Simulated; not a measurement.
# YSn6Be6, a composed functional: a self-consistent calculation at fixed positions

Program: an electronic-structure code (development build), plane waves with its own PAW datasets. The cell is a known structure type with other elements put in, at an estimated volume, with no exact symmetry. It was generated, and needn't be a real material.

## Input

Lengths are in Å, energies in eV and positions fractional. Keys for the starting density, mixing and convergence are left out.

```yaml
crystal:
  lattice:
    - [2.6024479, 4.61792657, -0.02963424]
    - [-2.61724082, 4.62646672, 0.00466563]
    - [-0.05596481, -0.02352072, 8.59933977]
  atoms:
    - { symbol: "Y", position: [0.058856, 0.935456, 0.010671] }
    - { symbol: Sn, position: [0.33777, 0.242461, 0.476131] }
    - { symbol: Sn, position: [0.599427, 0.640654, 0.49365] }
    - { symbol: Sn, position: [0.30695, 0.3393, 0.021516] }
    - { symbol: Sn, position: [0.684061, 0.606861, 0.98935] }
    - { symbol: Sn, position: [0.027496, 0.030319, 0.672651] }
    - { symbol: Sn, position: [0.953052, 0.016222, 0.389937] }
    - { symbol: Be, position: [0.478747, 0.61562, 0.799229] }
    - { symbol: Be, position: [0.49317, 0.951939, 0.759438] }
    - { symbol: Be, position: [0.038968, 0.520378, 0.760166] }
    - { symbol: Be, position: [0.001207, 0.564574, 0.279608] }
    - { symbol: Be, position: [0.526867, 0.96762, 0.260812] }
    - { symbol: Be, position: [0.555665, 0.480447, 0.260285] }
kpoints:
  mp_grid: { grid: [4, 4, 2], shift: [0.5, 0.0, 0.0] }
magnetization:
  spin_polarized: false
scf:
  occupations: { method: fermi_dirac, width: 0.0714 }
  lower_state_search: "off"
hamiltonian:
  pseudopotentials: { kind: paw }
  xc: { exchange: r2scan, correlation: pbe }
basis:
  ecutwfc: 500
```

## Result

- Free energy: -40637.6627 eV per cell, -3125.9741 eV per atom (its zero depends on the PAW datasets)
- Energy extrapolated to zero smearing: -40637.6168 eV per cell
- Valence electrons: 107
- k-points at the start of the run: 16
- Spin: not polarised

Electrons near each atom are the smooth valence density's integral over a sphere (radii in Å: Y 1.40, Sn 1.40, Be 1.31). The spheres may overlap, only waves up to 11 Å⁻¹ are summed, and the values aren't ionic charges.

| Atom | Electrons |
|---|---|
| Y 1 | 9.12 |
| Sn 2 | 12.60 |
| Sn 3 | 12.54 |
| Sn 4 | 12.54 |
| Sn 5 | 12.75 |
| Sn 6 | 12.60 |
| Sn 7 | 12.60 |
| Be 8 | 2.62 |
| Be 9 | 2.04 |
| Be 10 | 1.65 |
| Be 11 | 1.90 |
| Be 12 | 2.00 |
| Be 13 | 1.98 |

Long-wave Fourier components of the smooth valence density, as its integral over the cell times exp(-iG·r), in electrons:

| h k l | d, Å | Re | Im |
|---|---|---|---|
| 0 0 1 | 8.599 | -5.91 | -0.85 |
| 1 1 0 | 4.622 | 7.98 | -9.45 |
| 0 1 0 | 4.551 | 5.77 | -3.00 |
| 1 0 0 | 4.539 | 3.16 | -4.53 |
| 0 0 2 | 4.299 | 37.9 | 4.92 |
| 1 1 -1 | 4.080 | -12.5 | 0.15 |
| 1 1 1 | 4.062 | 2.04 | 7.02 |
| 1 0 -1 | 4.037 | -1.33 | -5.09 |
| 0 1 1 | 4.037 | -15.5 | 7.13 |
| 0 1 -1 | 4.008 | -11.1 | 2.10 |
| 1 0 1 | 3.991 | 1.08 | 1.70 |
| 1 1 -2 | 3.157 | -8.40 | -3.46 |
| 1 0 -2 | 3.143 | -8.93 | -1.28 |
| 1 1 2 | 3.139 | -11.4 | -3.85 |

This state isn't known to be the ground state.
